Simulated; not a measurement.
# S8Mg2Sc4, a composed functional: a self-consistent calculation at fixed positions

Program: an electronic-structure code (development build), plane waves with its own PAW datasets. The cell is strained, with displaced atoms. It was generated, and needn't be a real material.

## Input

Lengths are in Å, energies in eV and positions fractional. Keys for the starting density, mixing and convergence are left out.

```yaml
crystal:
  lattice:
    - [0.067774, 5.113551, 5.454023]
    - [5.242413, 0.071445, 5.450351]
    - [5.373675, 5.241141, -0.059816]
  atoms:
    - { symbol: S, position: [0.31709, 0.408533, 0.434272] }
    - { symbol: S, position: [0.367645, 0.885062, 0.869662] }
    - { symbol: S, position: [0.384432, 0.365025, 0.877138] }
    - { symbol: S, position: [0.888383, 0.38407, 0.871596] }
    - { symbol: S, position: [0.890974, 0.361383, 0.418056] }
    - { symbol: S, position: [0.854682, 0.88324, 0.88102] }
    - { symbol: S, position: [0.398396, 0.865818, 0.38275] }
    - { symbol: S, position: [0.894135, 0.812623, 0.382006] }
    - { symbol: Mg, position: [0.984035, 0.028924, 0.96483] }
    - { symbol: Mg, position: [0.270602, 0.228524, 0.223484] }
    - { symbol: Sc, position: [0.624129, 0.581022, 0.641123] }
    - { symbol: Sc, position: [0.102542, 0.653011, 0.577589] }
    - { symbol: Sc, position: [0.663495, 0.644539, 0.099245] }
    - { symbol: Sc, position: [0.618557, 0.148444, 0.612027] }
kpoints:
  mp_grid: { grid: [3, 3, 3], shift: [0.0, 0.5, 0.5] }
magnetization:
  spin_polarized: false
scf:
  occupations: { method: gaussian, width: 0.046 }
  lower_state_search: "off"
hamiltonian:
  pseudopotentials: { kind: paw }
  xc: { exchange: r2scan, correlation: pbesol }
basis:
  ecutwfc: 500
```

## Result

- Free energy: -19726.7504 eV per cell, -1409.0536 eV per atom (its zero depends on the PAW datasets)
- Energy extrapolated to zero smearing: -19726.7504 eV per cell
- Valence electrons: 112
- k-points at the start of the run: 14
- Spin: not polarised

Electrons near each atom are the smooth valence density's integral over a sphere (radii in Å: S 1.32, Mg 1.40, Sc 1.40). The spheres may overlap, only waves up to 11 Å⁻¹ are summed, and the values aren't ionic charges.

| Atom | Electrons |
|---|---|
| S 1 | 5.65 |
| S 2 | 5.41 |
| S 3 | 5.55 |
| S 4 | 5.56 |
| S 5 | 5.51 |
| S 6 | 5.58 |
| S 7 | 5.52 |
| S 8 | 5.60 |
| Mg 9 | 9.42 |
| Mg 10 | 9.38 |
| Sc 11 | 9.59 |
| Sc 12 | 10.18 |
| Sc 13 | 9.40 |
| Sc 14 | 9.38 |

Long-wave Fourier components of the smooth valence density, as its integral over the cell times exp(-iG·r), in electrons:

| h k l | d, Å | Re | Im |
|---|---|---|---|
| 0 0 1 | 6.238 | -5.65 | 8.37 |
| 1 1 1 | 6.147 | -5.38 | -0.83 |
| 1 0 0 | 6.033 | -1.52 | 5.80 |
| 0 1 0 | 6.029 | -5.28 | 3.02 |
| 1 1 0 | 5.482 | -3.16 | -0.05 |
| 0 1 1 | 5.271 | 9.06 | -2.78 |
| 1 0 1 | 5.139 | -4.85 | 1.94 |
| 1 0 -1 | 3.821 | 14.6 | 3.57 |
| 1 2 1 | 3.778 | 15.1 | 2.36 |
| 0 1 -1 | 3.768 | 14.0 | -0.67 |
| 1 1 2 | 3.752 | 13.4 | 8.10 |
| 2 1 1 | 3.730 | 15.0 | -6.86 |
| 1 -1 0 | 3.611 | 13.7 | -4.82 |
| 1 1 -1 | 3.306 | 9.12 | -25.2 |

This state isn't known to be the ground state.
